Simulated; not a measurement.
# Cu4O4, PBE: a self-consistent calculation at fixed positions

Program: an electronic-structure code (development build), plane waves with its own PAW datasets. The cell is disordered. It was generated, and needn't be a real material.

## Input

Lengths are in Å, energies in eV and positions fractional. Keys for the starting density, mixing and convergence are left out.

```yaml
crystal:
  lattice:
    - [3.738128, 0.803358, 0.317042]
    - [0.028505, 5.081671, 0.007511]
    - [0.599508, -0.193898, 4.509485]
  atoms:
    - { symbol: Cu, position: [0.774596, 0.33658, 0.082069] }
    - { symbol: Cu, position: [0.199607, 0.790693, 0.150396] }
    - { symbol: Cu, position: [0.135723, 0.309716, 0.497677] }
    - { symbol: Cu, position: [0.515752, 0.655074, 0.587677] }
    - { symbol: O, position: [0.626608, 0.977147, 0.243179] }
    - { symbol: O, position: [0.364396, 0.056631, 0.808816] }
    - { symbol: O, position: [0.829936, 0.956355, 0.589119] }
    - { symbol: O, position: [0.30231, 0.397506, 0.90121] }
kpoints:
  mp_grid: { grid: [5, 4, 4], shift: [0.5, 0.0, 0.0] }
magnetization:
  spin_polarized: false
scf:
  occupations: { method: fermi_dirac }
  lower_state_search: "off"
hamiltonian:
  pseudopotentials: { kind: paw }
  xc: pbe
basis:
  ecutwfc: 420
```

## Result

- Free energy: -28756.7668 eV per cell, -3594.5958 eV per atom (its zero depends on the PAW datasets)
- Energy extrapolated to zero smearing: -28756.6901 eV per cell
- Valence electrons: 100
- k-points at the start of the run: 42
- Spin: not polarised

Electrons near each atom are the smooth valence density's integral over a sphere (radii in Å: Cu 1.40, O 0.95). The spheres may overlap, only waves up to 11 Å⁻¹ are summed, and the values aren't ionic charges.

| Atom | Electrons |
|---|---|
| Cu 1 | 18.48 |
| Cu 2 | 18.50 |
| Cu 3 | 18.45 |
| Cu 4 | 18.56 |
| O 5 | 5.46 |
| O 6 | 5.46 |
| O 7 | 5.37 |
| O 8 | 5.56 |

Long-wave Fourier components of the smooth valence density, as its integral over the cell times exp(-iG·r), in electrons:

| h k l | d, Å | Re | Im |
|---|---|---|---|
| 0 1 0 | 4.944 | -9.19 | -2.68 |
| 0 0 1 | 4.443 | -4.68 | -7.85 |
| 1 0 0 | 3.659 | -3.75 | -10.1 |
| 0 1 -1 | 3.458 | 1.51 | 0.84 |
| 1 1 0 | 3.326 | 11.6 | -17.8 |
| 1 0 1 | 3.180 | 4.88 | -5.32 |
| 0 1 1 | 3.170 | 5.00 | -6.82 |
| 1 1 1 | 2.857 | 24.5 | -6.20 |
| 1 -1 0 | 2.665 | -6.84 | 14.6 |
| 1 0 -1 | 2.567 | 1.98 | 17.2 |
| 1 -1 1 | 2.523 | -40.7 | -6.98 |
| 1 1 -1 | 2.503 | 18.3 | 19.2 |
| 0 2 0 | 2.472 | -21.3 | 19.0 |
| 1 2 0 | 2.307 | -7.10 | 34.7 |

This state isn't known to be the ground state.
